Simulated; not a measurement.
# OCl3Mn, a composed functional: a self-consistent calculation at fixed positions

Program: an electronic-structure code (development build), plane waves with its own PAW datasets. The cell is a known structure type with other elements put in, then strained and with its atoms displaced. It was generated, and needn't be a real material.

## Input

Lengths are in Å, energies in eV and positions fractional. Keys for the starting density, mixing and convergence are left out.

```yaml
crystal:
  lattice:
    - [4.395612, 0.004233, -0.006896]
    - [0.004233, 4.468061, -0.015792]
    - [-0.006896, -0.015792, 4.438983]
  atoms:
    - { symbol: O, position: [0.952148, 0.059999, 0.018191] }
    - { symbol: Cl, position: [0.378087, 0.50422, 0.036408] }
    - { symbol: Cl, position: [0.980506, 0.475446, 0.513568] }
    - { symbol: Cl, position: [0.525562, 0.980235, 0.466729] }
    - { symbol: Mn, position: [0.510336, 0.473312, 0.451023], spin: 4.5 }
kpoints:
  mp_grid: { grid: [3, 2, 2], shift: [0, 0, 0] }
magnetization:
  spin_polarized: true
scf:
  occupations: { method: fermi_dirac }
hamiltonian:
  pseudopotentials: { kind: paw }
  xc: { exchange: pbesol, correlation: pbesol, exx: { coeff: 0.143 } }
basis:
  ecutwfc: 420
```

## Result

The hybrid ran on the mesh above. Its free energy and density were then corrected to a 4×4×4 mesh, by adding the change that a PBEsol run showed between the two meshes.

- Free energy: -7624.5847 eV per cell, -1524.9169 eV per atom (its zero depends on the PAW datasets)
- Valence electrons: 42
- k-points at the start of the run: 8
- Spin: collinear
- Total spin moment of the cell: about 2.0 μB

Electrons near each atom are the smooth valence density's integral over a sphere (radii in Å: O 0.95, Cl 1.28, Mn 1.40). The spheres may overlap, only waves up to 11 Å⁻¹ are summed, and the values aren't ionic charges. The spin moments are the program's own, from other spheres that don't overlap.

| Atom | Electrons | Spin moment, μB |
|---|---|---|
| O 1 | 5.10 | -1.74 |
| Cl 2 | 6.47 | 0.04 |
| Cl 3 | 6.39 | -0.01 |
| Cl 4 | 6.33 | -0.03 |
| Mn 5 | 15.27 | 3.14 |

Long-wave Fourier components of the smooth valence density, as its integral over the cell times exp(-iG·r), in electrons:

| h k l | d, Å | Re | Im |
|---|---|---|---|
| 0 1 0 | 4.468 | -12.3 | -3.95 |
| 0 0 1 | 4.439 | -11.5 | -6.14 |
| 1 0 0 | 4.396 | -10.8 | 0.28 |
| 0 1 -1 | 3.160 | 10.9 | -2.27 |
| 0 1 1 | 3.138 | 9.83 | 2.79 |
| 1 1 0 | 3.136 | 10.4 | 2.30 |
| 1 -1 0 | 3.131 | 8.84 | 3.90 |
| 1 0 -1 | 3.128 | 11.7 | -7.28 |
| 1 0 1 | 3.119 | 11.2 | 1.55 |
| 1 1 -1 | 2.570 | 1.42 | 4.64 |
| 1 -1 1 | 2.562 | 1.43 | 2.07 |
| 1 -1 -1 | 2.555 | 1.05 | 8.62 |
| 1 1 1 | 2.553 | 2.92 | -2.22 |
| 0 2 0 | 2.234 | 15.9 | 1.56 |

This state isn't known to be the ground state.
